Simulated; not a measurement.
# Pt3Lu, r2SCAN: a self-consistent calculation at fixed positions

Program: an electronic-structure code (development build), plane waves with its own PAW datasets. The cell is a crystal's, with a point defect. It was generated, and needn't be a real material.

## Input

Lengths are in Å, energies in eV and positions fractional. Keys for the starting density, mixing and convergence are left out.

```yaml
crystal:
  lattice:
    - [4.110534, -0.00022, 0.004091]
    - [-0.00022, 4.134265, -0.007451]
    - [0.004091, -0.007451, 4.083586]
  atoms:
    - { symbol: Pt, position: [0.006282, 0.45765, 0.502866] }
    - { symbol: Pt, position: [0.564473, 0.062838, 0.44708] }
    - { symbol: Lu, position: [0.42982, 0.490243, 0.979164] }
    - { symbol: Pt, position: [0.057709, 0.989053, 0.108184] }
kpoints:
  mp_grid: { grid: [5, 4, 5], shift: [0.5, 0.0, 0.0] }
magnetization:
  spin_polarized: false
scf:
  occupations: { method: gaussian, width: 0.0198 }
  lower_state_search: "off"
hamiltonian:
  pseudopotentials: { kind: paw }
  xc: r2scan
basis:
  ecutwfc: 500
```

## Result

- Free energy: -52355.8617 eV per cell, -13088.9654 eV per atom (its zero depends on the PAW datasets)
- Energy extrapolated to zero smearing: -52355.8612 eV per cell
- Valence electrons: 79
- k-points at the start of the run: 51
- Spin: not polarised

Electrons near each atom are the smooth valence density's integral over a sphere (radii in Å: Pt 1.40, Lu 1.40). The spheres may overlap, only waves up to 11 Å⁻¹ are summed, and the values aren't ionic charges.

| Atom | Electrons |
|---|---|
| Pt 1 | 17.28 |
| Pt 2 | 17.34 |
| Lu 3 | 23.24 |
| Pt 4 | 17.36 |

Long-wave Fourier components of the smooth valence density, as its integral over the cell times exp(-iG·r), in electrons:

| h k l | d, Å | Re | Im |
|---|---|---|---|
| 0 1 0 | 4.134 | -6.94 | -9.17 |
| 1 0 0 | 4.111 | -4.26 | -8.64 |
| 0 0 1 | 4.084 | 3.95 | -10.1 |
| 1 -1 0 | 2.915 | 4.61 | 5.10 |
| 1 1 0 | 2.915 | 7.24 | 10.4 |
| 0 1 -1 | 2.910 | -6.83 | 18.4 |
| 0 1 1 | 2.900 | -8.18 | -6.02 |
| 1 0 1 | 2.900 | -8.88 | -18.4 |
| 1 0 -1 | 2.894 | -8.77 | -8.82 |
| 1 -1 1 | 2.377 | 32.3 | -0.31 |
| 1 1 -1 | 2.374 | 32.9 | 2.91 |
| 1 1 1 | 2.371 | 32.1 | -0.27 |
| 1 -1 -1 | 2.368 | 38.0 | 0.46 |
| 0 2 0 | 2.067 | 30.1 | 1.19 |

This state isn't known to be the ground state.
